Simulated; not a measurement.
# Nb4O5FK, r2SCAN: a self-consistent calculation at fixed positions

Program: an electronic-structure code (development build), plane waves with its own PAW datasets. The cell is strained, with displaced atoms. It was generated, and needn't be a real material.

## Input

Lengths are in Å, energies in eV and positions fractional. Keys for the starting density, mixing and convergence are left out.

```yaml
crystal:
  lattice:
    - [4.250551, -0.012399, -0.023716]
    - [-0.012399, 4.21298, -0.032508]
    - [-0.047814, -0.065541, 8.480833]
  atoms:
    - { symbol: Nb, position: [0.483856, 0.013893, 0.9948] }
    - { symbol: Nb, position: [0.017315, 0.491172, 0.977586] }
    - { symbol: O, position: [0.999975, 0.997972, 0.000352] }
    - { symbol: Nb, position: [0.496532, 0.508495, 0.248043] }
    - { symbol: Nb, position: [0.527529, 0.480375, 0.769476] }
    - { symbol: F, position: [0.486288, 0.528258, 0.508666] }
    - { symbol: O, position: [0.992699, 0.517957, 0.260506] }
    - { symbol: O, position: [0.484644, 0.994634, 0.237403] }
    - { symbol: O, position: [0.008133, 0.520229, 0.752252] }
    - { symbol: O, position: [0.509558, 0.000335, 0.734471] }
    - { symbol: K, position: [0.997274, 0.987979, 0.503128] }
kpoints:
  mp_grid: { grid: [4, 4, 2], shift: [0.5, 0.0, 0.0] }
magnetization:
  spin_polarized: false
scf:
  occupations: { method: fermi_dirac, width: 0.0406 }
  lower_state_search: "off"
hamiltonian:
  pseudopotentials: { kind: paw }
  xc: r2scan
basis:
  ecutwfc: 500
```

## Result

- Free energy: -23460.5460 eV per cell, -2132.7769 eV per atom (its zero depends on the PAW datasets)
- Energy extrapolated to zero smearing: -23460.5348 eV per cell
- Valence electrons: 98
- k-points at the start of the run: 16
- Spin: not polarised

Electrons near each atom are the smooth valence density's integral over a sphere (radii in Å: Nb 1.40, O 0.95, F 0.96, K 1.40). The spheres may overlap, only waves up to 11 Å⁻¹ are summed, and the values aren't ionic charges.

| Atom | Electrons |
|---|---|
| Nb 1 | 11.66 |
| Nb 2 | 11.81 |
| O 3 | 5.82 |
| Nb 4 | 11.34 |
| Nb 5 | 11.57 |
| F 6 | 6.75 |
| O 7 | 5.68 |
| O 8 | 5.77 |
| O 9 | 5.82 |
| O 10 | 5.72 |
| K 11 | 7.84 |

Long-wave Fourier components of the smooth valence density, as the integral over the cell of the density times exp(-iG·r), in electrons:

| h k l | d, Å | Re | Im |
|---|---|---|---|
| 0 0 1 | 8.480 | 15.6 | 2.48 |
| 1 0 0 | 4.250 | -12.6 | -1.22 |
| 0 0 2 | 4.240 | -2.62 | 3.16 |
| 0 1 0 | 4.213 | -12.5 | 1.13 |
| 1 0 -1 | 3.817 | 4.96 | -2.00 |
| 0 1 -1 | 3.796 | 2.03 | -1.80 |
| 1 0 1 | 3.783 | 1.50 | -0.52 |
| 0 1 1 | 3.750 | 5.22 | -3.91 |
| 1 0 -2 | 3.019 | 16.6 | -5.26 |
| 0 1 -2 | 3.012 | 16.7 | 4.60 |
| 1 -1 0 | 3.001 | -3.05 | -1.67 |
| 1 0 2 | 2.985 | 16.1 | 0.04 |
| 1 1 0 | 2.983 | -2.73 | 0.56 |
| 0 1 2 | 2.965 | 17.3 | -5.20 |

This state isn't known to be the ground state.
